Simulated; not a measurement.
# LaBAl2Ru2, PBE: a self-consistent calculation at fixed positions

Program: an electronic-structure code (development build), plane waves with its own PAW datasets. The cell matches entry 4315144 of the Crystallography Open Database, at 0.971 times its volume per atom.

## Input

Lengths are in Å, energies in eV and positions fractional. Keys for the starting density, mixing and convergence are left out.

```yaml
crystal:
  lattice:
    - [4.169092, 0.0, 0.0]
    - [0.0, 4.169092, 0.0]
    - [0.0, 0.0, 5.605625]
  atoms:
    - { symbol: La, position: [0.0, 0.0, 0.5] }
    - { symbol: B, position: [0.0, 0.0, 0.0] }
    - { symbol: Al, position: [0.5, 0.5, 0.2537] }
    - { symbol: Al, position: [0.5, 0.5, 0.7463] }
    - { symbol: Ru, position: [0.0, 0.5, 0.0] }
    - { symbol: Ru, position: [0.5, 0.0, 0.0] }
kpoints:
  mp_grid: { grid: [4, 4, 3], shift: [0.5, 0.5, 0.5] }
magnetization:
  spin_polarized: false
scf:
  occupations: { method: fermi_dirac }
  lower_state_search: "off"
hamiltonian:
  pseudopotentials: { kind: paw }
  xc: pbe
basis:
  ecutwfc: 420
```

## Result

- Free energy: -19242.1123 eV per cell, -3207.0187 eV per atom (its zero depends on the PAW datasets)
- Energy extrapolated to zero smearing: -19242.0751 eV per cell
- Valence electrons: 52
- k-points at the start of the run: 6
- Spin: not polarised

Electrons near each atom are the smooth valence density's integral over a sphere (radii in Å: La 1.40, B 1.15, Al 1.40, Ru 1.40). The spheres may overlap, only waves up to 11 Å⁻¹ are summed, and the values aren't ionic charges.

| Atom | Electrons |
|---|---|
| La 1 | 8.26 |
| B 2 | 3.21 |
| Al 3 | 2.48 |
| Al 4 | 2.48 |
| Ru 5 | 15.55 |
| Ru 6 | 15.55 |

Long-wave Fourier components of the smooth valence density, as its integral over the cell times exp(-iG·r), in electrons:

| h k l | d, Å | Re | Im |
|---|---|---|---|
| 0 0 1 | 5.606 | 21.9 | 0.00 |
| 0 1 0 | 4.169 | 5.63 | 0.00 |
| 1 0 0 | 4.169 | 5.63 | 0.00 |
| 0 1 1 | 3.345 | -3.13 | 0.00 |
| 0 1 -1 | 3.345 | -3.13 | 0.00 |
| 1 0 1 | 3.345 | -3.13 | 0.00 |
| 1 0 -1 | 3.345 | -3.13 | 0.00 |
| 1 1 0 | 2.948 | -12.9 | 0.00 |
| 1 -1 0 | 2.948 | -12.9 | 0.00 |
| 0 0 2 | 2.803 | 21.9 | 0.00 |
| 1 1 1 | 2.609 | -18.7 | 0.00 |
| 1 1 -1 | 2.609 | -18.7 | 0.00 |
| 1 -1 1 | 2.609 | -18.7 | 0.00 |
| 1 -1 -1 | 2.609 | -18.7 | 0.00 |

This state isn't known to be the ground state.
